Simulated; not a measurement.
# La2Tl2S4O2, r2SCAN with spin-orbit coupling: a self-consistent calculation at fixed positions

Program: an electronic-structure code (development build), plane waves with its own PAW datasets. The cell is a known structure type with other elements put in, at an estimated volume. It was generated, and needn't be a real material.

## Input

Lengths are in Å, energies in eV and positions fractional. Keys for the starting density, mixing and convergence are left out.

```yaml
crystal:
  lattice:
    - [4.157548, 0.0, 0.0]
    - [0.0, 4.169415, 0.0]
    - [0.0, 0.0, 12.967757]
  atoms:
    - { symbol: La, position: [0.25, 0.25, 0.09813] }
    - { symbol: La, position: [0.75, 0.75, 0.90187] }
    - { symbol: Tl, position: [0.25, 0.25, 0.60748] }
    - { symbol: Tl, position: [0.75, 0.75, 0.39252] }
    - { symbol: S, position: [0.25, 0.25, 0.4112] }
    - { symbol: S, position: [0.75, 0.75, 0.5888] }
    - { symbol: S, position: [0.25, 0.25, 0.7907] }
    - { symbol: S, position: [0.75, 0.75, 0.2093] }
    - { symbol: O, position: [0.75, 0.25, 0.0] }
    - { symbol: O, position: [0.25, 0.75, 0.0] }
kpoints:
  mp_grid: { grid: [4, 4, 2], shift: [0.0, 0.0, 0.5] }
magnetization:
  noncollinear: true
  spin_orbit: true
scf:
  occupations: { method: cold, width: 0.021 }
hamiltonian:
  pseudopotentials: { kind: paw_fr }
  xc: r2scan
basis:
  ecutwfc: 500
```

## Result

- Free energy: -40124.9406 eV per cell, -4012.4941 eV per atom (its zero depends on the PAW datasets)
- Energy extrapolated to zero smearing: -40124.9406 eV per cell
- Valence electrons: 84
- k-points at the start of the run: 9
- Spin: spinor wavefunctions, with every site's spin moment under 0.01 μB

Electrons near each atom are the smooth valence density's integral over a sphere (radii in Å: La 1.40, Tl 1.40, S 1.32, O 0.95). The spheres may overlap, only waves up to 11 Å⁻¹ are summed, and the values aren't ionic charges.

| Atom | Electrons |
|---|---|
| La 1 | 8.13 |
| La 2 | 8.13 |
| Tl 3 | 11.26 |
| Tl 4 | 11.26 |
| S 5 | 5.25 |
| S 6 | 5.25 |
| S 7 | 5.34 |
| S 8 | 5.34 |
| O 9 | 5.70 |
| O 10 | 5.70 |

Long-wave Fourier components of the smooth valence density, as its integral over the cell times exp(-iG·r), in electrons:

| h k l | d, Å | Re | Im |
|---|---|---|---|
| 0 0 1 | 12.968 | 2.37 | 0.00 |
| 0 0 2 | 6.484 | 17.5 | 0.00 |
| 0 0 3 | 4.323 | 10.5 | 0.00 |
| 0 1 1 | 3.969 | 7.62 | 0.00 |
| 0 1 -1 | 3.969 | -7.62 | 0.00 |
| 1 0 1 | 3.959 | 7.61 | 0.00 |
| 1 0 -1 | 3.959 | -7.61 | 0.00 |
| 0 1 2 | 3.507 | -15.8 | 0.00 |
| 0 1 -2 | 3.507 | 15.8 | 0.00 |
| 1 0 2 | 3.500 | -15.8 | 0.00 |
| 1 0 -2 | 3.500 | 15.8 | 0.00 |
| 0 0 4 | 3.242 | -11.3 | 0.00 |
| 0 1 3 | 3.001 | -4.60 | 0.00 |
| 0 1 -3 | 3.001 | 4.60 | 0.00 |

This state isn't known to be the ground state.
